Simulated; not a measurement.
# ZrRb2Br6, PBE: a self-consistent calculation at fixed positions

Program: an electronic-structure code (development build), plane waves with its own PAW datasets. The cell is a known structure type with other elements put in, at an estimated volume. It was generated, and needn't be a real material.

## Input

Lengths are in Å, energies in eV and positions fractional. Keys for the starting density, mixing and convergence are left out.

```yaml
crystal:
  lattice:
    - [0.0, 5.242698, 5.242698]
    - [5.242698, 0.0, 5.242698]
    - [5.242698, 5.242698, 0.0]
  atoms:
    - { symbol: Zr, position: [0.0, 0.0, 0.0] }
    - { symbol: Rb, position: [0.25, 0.25, 0.25] }
    - { symbol: Rb, position: [0.75, 0.75, 0.75] }
    - { symbol: Br, position: [0.76, 0.24, 0.24] }
    - { symbol: Br, position: [0.24, 0.76, 0.24] }
    - { symbol: Br, position: [0.24, 0.76, 0.76] }
    - { symbol: Br, position: [0.76, 0.24, 0.76] }
    - { symbol: Br, position: [0.24, 0.24, 0.76] }
    - { symbol: Br, position: [0.76, 0.76, 0.24] }
kpoints:
  mp_grid: { grid: [3, 3, 3], shift: [0.0, 0.0, 0.0] }
magnetization:
  spin_polarized: false
scf:
  occupations: { method: fermi_dirac, width: 0.1386 }
  lower_state_search: "off"
hamiltonian:
  pseudopotentials: { kind: paw }
  xc: pbe
basis:
  ecutwfc: 420
```

## Result

- Free energy: -27431.7267 eV per cell, -3047.9696 eV per atom (its zero depends on the PAW datasets)
- Energy extrapolated to zero smearing: -27431.7267 eV per cell
- Valence electrons: 72
- k-points at the start of the run: 4
- Spin: not polarised

Electrons near each atom are the smooth valence density's integral over a sphere (radii in Å: Zr 1.40, Rb 1.40, Br 1.40). The spheres may overlap, only waves up to 11 Å⁻¹ are summed, and the values aren't ionic charges.

| Atom | Electrons |
|---|---|
| Zr 1 | 10.22 |
| Rb 2 | 7.44 |
| Rb 3 | 7.44 |
| Br 4 | 6.18 |
| Br 5 | 6.18 |
| Br 6 | 6.18 |
| Br 7 | 6.18 |
| Br 8 | 6.18 |
| Br 9 | 6.18 |

Long-wave Fourier components of the smooth valence density, as its integral over the cell times exp(-iG·r), in electrons:

| h k l | d, Å | Re | Im |
|---|---|---|---|
| 0 0 1 | 6.054 | 11.8 | 0.00 |
| 0 1 0 | 6.054 | 11.8 | 0.00 |
| 1 0 0 | 6.054 | 11.8 | 0.00 |
| 1 1 1 | 6.054 | 11.8 | 0.00 |
| 0 1 1 | 5.243 | 6.51 | 0.00 |
| 1 0 1 | 5.243 | 6.51 | 0.00 |
| 1 1 0 | 5.243 | 6.51 | 0.00 |
| 0 1 -1 | 3.707 | 9.79 | 0.00 |
| 1 0 -1 | 3.707 | 9.79 | 0.00 |
| 1 1 2 | 3.707 | 9.79 | 0.00 |
| 1 2 1 | 3.707 | 9.79 | 0.00 |
| 1 -1 0 | 3.707 | 9.79 | 0.00 |
| 2 1 1 | 3.707 | 9.79 | 0.00 |
| 0 1 2 | 3.162 | 5.76 | 0.00 |

This state isn't known to be the ground state.
